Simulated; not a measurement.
# O8C4H4, PBE: a self-consistent calculation at fixed positions

Program: an electronic-structure code (development build), plane waves with its own PAW datasets. The cell matches entry 4507991 of the Crystallography Open Database, at 1.017 times its volume per atom.

## Input

Lengths are in Å, energies in eV and positions fractional. Keys for the starting density, mixing and convergence are left out.

```yaml
crystal:
  lattice:
    - [5.357227, 0.0, 0.0]
    - [0.0, 6.047171, 0.0]
    - [-2.383717, 0.0, 4.93097]
  atoms:
    - { symbol: O, position: [0.32166, 0.60414, 0.17738] }
    - { symbol: O, position: [0.67834, 0.10414, 0.32262] }
    - { symbol: O, position: [0.67834, 0.39586, 0.82262] }
    - { symbol: O, position: [0.32166, 0.89586, 0.67738] }
    - { symbol: O, position: [0.16915, 0.39502, 0.79864] }
    - { symbol: O, position: [0.83085, 0.89502, 0.70136] }
    - { symbol: O, position: [0.83085, 0.60498, 0.20136] }
    - { symbol: O, position: [0.16915, 0.10498, 0.29864] }
    - { symbol: C, position: [0.3555, 0.50286, 0.9999] }
    - { symbol: C, position: [0.6445, 0.00286, 0.5001] }
    - { symbol: C, position: [0.6445, 0.49714, 0.0001] }
    - { symbol: C, position: [0.3555, 0.99714, 0.4999] }
    - { symbol: H, position: [0.997, 0.405, 0.812] }
    - { symbol: H, position: [0.003, 0.905, 0.688] }
    - { symbol: H, position: [0.003, 0.595, 0.188] }
    - { symbol: H, position: [0.997, 0.095, 0.312] }
kpoints:
  mp_grid: { grid: [4, 3, 4], shift: [0.5, 0.0, 0.0] }
magnetization:
  spin_polarized: false
scf:
  occupations: { method: fermi_dirac }
  lower_state_search: "off"
hamiltonian:
  pseudopotentials: { kind: paw }
  xc: pbe
basis:
  ecutwfc: 420
```

## Result

- Free energy: -5603.1310 eV per cell, -350.1957 eV per atom (its zero depends on the PAW datasets)
- Energy extrapolated to zero smearing: -5603.1310 eV per cell
- Valence electrons: 68
- k-points at the start of the run: 16
- Spin: not polarised

Electrons near each atom are the smooth valence density's integral over a sphere (radii in Å: O 0.95, C 1.06, H 0.66). The spheres may overlap, only waves up to 11 Å⁻¹ are summed, and the values aren't ionic charges.

| Atom | Electrons |
|---|---|
| O 1 | 5.97 |
| O 2 | 5.97 |
| O 3 | 5.97 |
| O 4 | 5.97 |
| O 5 | 6.10 |
| O 6 | 6.10 |
| O 7 | 6.10 |
| O 8 | 6.10 |
| C 9 | 5.58 |
| C 10 | 5.58 |
| C 11 | 5.58 |
| C 12 | 5.58 |
| H 13 | 1.08 |
| H 14 | 1.08 |
| H 15 | 1.08 |
| H 16 | 1.08 |

Long-wave Fourier components of the smooth valence density, as its integral over the cell times exp(-iG·r), in electrons:

| h k l | d, Å | Re | Im |
|---|---|---|---|
| 1 0 0 | 4.823 | -3.63 | 0.00 |
| 0 1 1 | 3.821 | -22.7 | 0.00 |
| 0 1 -1 | 3.821 | -22.7 | 0.00 |
| 1 1 0 | 3.771 | 0.34 | 0.00 |
| 1 -1 0 | 3.771 | -0.34 | 0.00 |
| 1 1 -1 | 3.655 | 6.44 | 0.00 |
| 1 -1 -1 | 3.655 | 6.44 | 0.00 |
| 0 2 0 | 3.024 | 18.3 | 0.00 |
| 1 0 -2 | 2.729 | -4.46 | 0.00 |
| 1 1 1 | 2.599 | 4.20 | 0.00 |
| 1 -1 1 | 2.599 | 4.20 | 0.00 |
| 0 2 1 | 2.578 | -30.1 | 0.00 |
| 0 2 -1 | 2.578 | 30.1 | 0.00 |
| 1 2 0 | 2.562 | -3.55 | 0.00 |

This state isn't known to be the ground state.
